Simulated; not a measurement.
# YAu2Si2, a composed functional: a self-consistent calculation at fixed positions

Program: an electronic-structure code (development build), plane waves with its own PAW datasets. The cell is a known structure type with other elements put in, then strained and with its atoms displaced. It was generated, and needn't be a real material.

## Input

Lengths are in Å, energies in eV and positions fractional. Keys for the starting density, mixing and convergence are left out.

```yaml
crystal:
  lattice:
    - [-0.037343, 4.362751, -0.00618]
    - [4.367415, -0.037343, 0.100028]
    - [2.05123, 2.169735, -4.881935]
  atoms:
    - { symbol: "Y", position: [0.998561, 0.103964, 0.979448] }
    - { symbol: Au, position: [0.760969, 0.256514, 0.488445] }
    - { symbol: Au, position: [0.214911, 0.786785, 0.52525] }
    - { symbol: Si, position: [0.382333, 0.299759, 0.289877] }
    - { symbol: Si, position: [0.61992, 0.579013, 0.778848] }
kpoints:
  mp_grid: { grid: [5, 5, 4], shift: [0.5, 0.5, 0.0] }
magnetization:
  spin_polarized: false
scf:
  occupations: { method: fermi_dirac }
  lower_state_search: "off"
hamiltonian:
  pseudopotentials: { kind: paw }
  xc:
    exchange: { pbe: { weight: 1.0, kappa: 1.206, mu: 0.2273 } }
    correlation: { pbe: { weight: 1.0, beta: 0.0778 } }
basis:
  ecutwfc: 420
```

## Result

- Free energy: -31462.6632 eV per cell, -6292.5326 eV per atom (its zero depends on the PAW datasets)
- Energy extrapolated to zero smearing: -31462.6366 eV per cell
- Valence electrons: 57
- k-points at the start of the run: 51
- Spin: not polarised

Electrons near each atom are the smooth valence density's integral over a sphere (radii in Å: Y 1.40, Au 1.40, Si 1.40). The spheres may overlap, only waves up to 11 Å⁻¹ are summed, and the values aren't ionic charges.

| Atom | Electrons |
|---|---|
| Y 1 | 8.87 |
| Au 2 | 18.17 |
| Au 3 | 18.23 |
| Si 4 | 4.12 |
| Si 5 | 3.56 |

Long-wave Fourier components of the smooth valence density, as its integral over the cell times exp(-iG·r), in electrons:

| h k l | d, Å | Re | Im |
|---|---|---|---|
| 0 0 1 | 4.925 | -23.3 | 2.38 |
| 0 1 0 | 4.059 | 5.83 | -5.66 |
| 1 0 1 | 3.992 | 3.49 | 1.50 |
| 1 0 0 | 3.985 | 8.08 | 0.40 |
| 0 1 1 | 3.923 | -2.80 | -2.86 |
| 1 -1 0 | 3.112 | -16.6 | -2.55 |
| 1 1 1 | 3.059 | -16.8 | 0.20 |
| 0 1 -1 | 2.683 | 4.51 | -2.63 |
| 1 -1 1 | 2.672 | 23.3 | 6.91 |
| 1 1 0 | 2.635 | 24.0 | -3.96 |
| 1 0 2 | 2.626 | 3.33 | 0.76 |
| 1 0 -1 | 2.620 | -0.01 | -0.98 |
| 1 -1 -1 | 2.591 | 22.1 | 6.98 |
| 0 1 2 | 2.567 | 11.0 | -3.07 |

This state isn't known to be the ground state.
